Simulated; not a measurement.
# Co2Br4, BLYP +U with spin-orbit coupling: a self-consistent calculation at fixed positions

Program: an electronic-structure code (development build), plane waves with its own PAW datasets. The cell is a known structure type with other elements put in, at an estimated volume. It was generated, and needn't be a real material.

## Input

Lengths are in Å, energies in eV and positions fractional. Keys for the starting density, mixing and convergence are left out.

```yaml
crystal:
  lattice:
    - [1.832594, 3.174148, 0.0]
    - [5.497782, -3.174148, 0.0]
    - [-1.832594, 1.058046, 5.969037]
  atoms:
    - { symbol: Co, position: [0.0, 0.0, 0.0], spin: 3, spin_axis: [-0.28937, 0.16707, 0.94252] }
    - { symbol: Co, position: [0.5, 0.5, 0.0], spin: -3, spin_axis: [-0.28937, 0.16707, 0.94252] }
    - { symbol: Br, position: [0.0, 0.58913, 0.7674] }
    - { symbol: Br, position: [0.5, 0.08913, 0.7674] }
    - { symbol: Br, position: [0.0, 0.41087, 0.2326] }
    - { symbol: Br, position: [0.5, 0.91087, 0.2326] }
kpoints:
  mp_grid: { grid: [5, 3, 3], shift: [0.0, 0.0, 0.5] }
magnetization:
  noncollinear: true
  spin_orbit: true
scf:
  occupations: { method: fermi_dirac }
hamiltonian:
  pseudopotentials: { kind: paw_fr }
  xc: blyp
  hubbard:
    projectors: all-electron-ortho-atomic
    sites: [{ species: Co, l: d, u_eff: 4.14 }]
basis:
  ecutwfc: 420
```

## Result

- Free energy: -21449.1370 eV per cell, -3574.8562 eV per atom (its zero depends on the PAW datasets)
- Energy extrapolated to zero smearing: -21449.1370 eV per cell
- Valence electrons: 62
- k-points at the start of the run: 23
- Spin: spinor wavefunctions
- Total spin moment of the cell: about (0.0, 0.0, 0.0) μB

Electrons near each atom are the smooth valence density's integral over a sphere (radii in Å: Co 1.39, Br 1.40). The spheres may overlap, only waves up to 11 Å⁻¹ are summed, and the values aren't ionic charges. The spin moments are the program's own, under a smooth weight round each atom that overlaps its neighbours', so an atom can show some of a neighbour's spin and they needn't add up to the total.

| Atom | Electrons | Spin moment (x, y, z), μB |
|---|---|---|
| Co 1 | 16.20 | -2.00, 1.16, 0.79 |
| Co 2 | 16.20 | 2.00, -1.16, -0.79 |
| Br 3 | 6.23 | 0.04, -0.02, -0.01 |
| Br 4 | 6.23 | -0.04, 0.02, 0.01 |
| Br 5 | 6.23 | 0.04, -0.02, -0.01 |
| Br 6 | 6.23 | -0.04, 0.02, 0.01 |

Eigenvalues of the Hubbard occupation matrices (spin and orbital together):

- Co 1 3d: 0.04 0.19 0.20 0.99 0.99 1.00 1.00 1.00 1.00 1.00
- Co 2 3d: 0.04 0.19 0.20 0.99 0.99 1.00 1.00 1.00 1.00 1.00

Long-wave Fourier components of the smooth valence density, as the integral over the cell of the density times exp(-iG·r), in electrons:

| h k l | d, Å | Re | Im |
|---|---|---|---|
| 0 0 1 | 5.969 | 33.3 | 0.00 |
| 1 -1 0 | 3.125 | 14.9 | 0.00 |
| 0 2 -1 | 3.125 | 14.9 | 0.00 |
| 1 1 0 | 3.125 | 14.9 | 0.00 |
| 1 -1 1 | 2.992 | 29.8 | 0.00 |
| 0 2 0 | 2.992 | 29.8 | 0.00 |
| 1 1 -1 | 2.992 | 29.8 | 0.00 |
| 0 0 2 | 2.985 | 13.9 | 0.00 |
| 1 -1 -1 | 2.589 | 17.7 | 0.00 |
| 0 2 -2 | 2.589 | 17.7 | 0.00 |
| 1 1 1 | 2.589 | 17.7 | 0.00 |
| 0 2 1 | 2.376 | 28.0 | 0.00 |
| 1 1 -2 | 2.376 | 28.0 | 0.00 |
| 1 -1 2 | 2.376 | 28.0 | 0.00 |

This state isn't known to be the ground state.
